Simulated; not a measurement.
# TiNaRb2F6, PBE +U: a self-consistent calculation at fixed positions

Program: an electronic-structure code (development build), plane waves with its own PAW datasets. The cell is a known structure type with other elements put in, at an estimated volume. It was generated, and needn't be a real material.

## Input

Lengths are in Å, energies in eV and positions fractional. Keys for the starting density, mixing and convergence are left out.

```yaml
crystal:
  lattice:
    - [0.0, 4.29136499, 4.29136499]
    - [4.29136499, 0.0, 4.29136499]
    - [4.29136499, 4.29136499, 0.0]
  symmetry: { detect: false, time_reversal: true }
  atoms:
    - { symbol: Ti, position: [0.0, 0.0, 0.0], spin: 1.0 }
    - { symbol: Na, position: [0.5, 0.5, 0.5] }
    - { symbol: Rb, position: [0.25, 0.25, 0.25] }
    - { symbol: Rb, position: [0.75, 0.75, 0.75] }
    - { symbol: F, position: [0.769145133, 0.230854867, 0.230854867] }
    - { symbol: F, position: [0.230854867, 0.769145133, 0.769145133] }
    - { symbol: F, position: [0.230854867, 0.769145133, 0.230854867] }
    - { symbol: F, position: [0.769145133, 0.230854867, 0.769145133] }
    - { symbol: F, position: [0.230854867, 0.230854867, 0.769145133] }
    - { symbol: F, position: [0.769145133, 0.769145133, 0.230854867] }
kpoints:
  mp_grid: { grid: [4, 4, 4], shift: [0.0, 0.0, 0.0] }
magnetization:
  spin_polarized: true
scf:
  occupations: { method: fermi_dirac, width: 0.03 }
hamiltonian:
  pseudopotentials: { kind: paw }
  xc: pbe
  hubbard:
    projectors: all-electron-ortho-atomic
    sites: [{ species: Ti, l: d, u_eff: 2.86 }]
basis:
  ecutwfc: 420
```

## Result

- Free energy: -15383.3617 eV per cell, -1538.3362 eV per atom (its zero depends on the PAW datasets)
- Energy extrapolated to zero smearing: -15383.3617 eV per cell
- Valence electrons: 81
- k-points at the start of the run: 36
- Spin: collinear
- Total spin moment of the cell: about 1.0 μB

Electrons near each atom are the smooth valence density's integral over a sphere (radii in Å: Ti 1.40, Na 1.40, Rb 1.40, F 0.96). The spheres may overlap, only waves up to 11 Å⁻¹ are summed, and the values aren't ionic charges. The spin moments are the program's own, from other spheres that don't overlap.

| Atom | Electrons | Spin moment, μB |
|---|---|---|
| Ti 1 | 11.54 | 0.71 |
| Na 2 | 8.39 | 0.00 |
| Rb 3 | 7.46 | 0.00 |
| Rb 4 | 7.46 | 0.00 |
| F 5 | 6.73 | 0.00 |
| F 6 | 6.73 | 0.00 |
| F 7 | 6.73 | 0.00 |
| F 8 | 6.73 | 0.00 |
| F 9 | 6.73 | 0.01 |
| F 10 | 6.73 | 0.01 |

Eigenvalues of the Hubbard occupation matrices (spin up; spin down):

- Ti 1 3d: 0.10 0.10 0.18 0.19 0.99; 0.08 0.09 0.09 0.17 0.18

Long-wave Fourier components of the smooth valence density, as its integral over the cell times exp(-iG·r), in electrons:

| h k l | d, Å | Re | Im |
|---|---|---|---|
| 0 0 1 | 4.955 | 6.34 | 0.00 |
| 0 1 0 | 4.955 | 6.38 | 0.00 |
| 1 0 0 | 4.955 | 6.38 | 0.00 |
| 1 1 1 | 4.955 | 6.34 | 0.00 |
| 0 1 1 | 4.291 | 17.6 | 0.00 |
| 1 0 1 | 4.291 | 17.6 | 0.00 |
| 1 1 0 | 4.291 | 17.5 | 0.00 |
| 0 1 -1 | 3.034 | 11.9 | 0.00 |
| 1 0 -1 | 3.034 | 11.9 | 0.00 |
| 1 1 2 | 3.034 | 11.8 | 0.00 |
| 1 2 1 | 3.034 | 11.9 | 0.00 |
| 1 -1 0 | 3.034 | 12.0 | 0.00 |
| 2 1 1 | 3.034 | 11.9 | 0.00 |
| 0 1 2 | 2.588 | -1.05 | 0.00 |

This state isn't known to be the ground state.
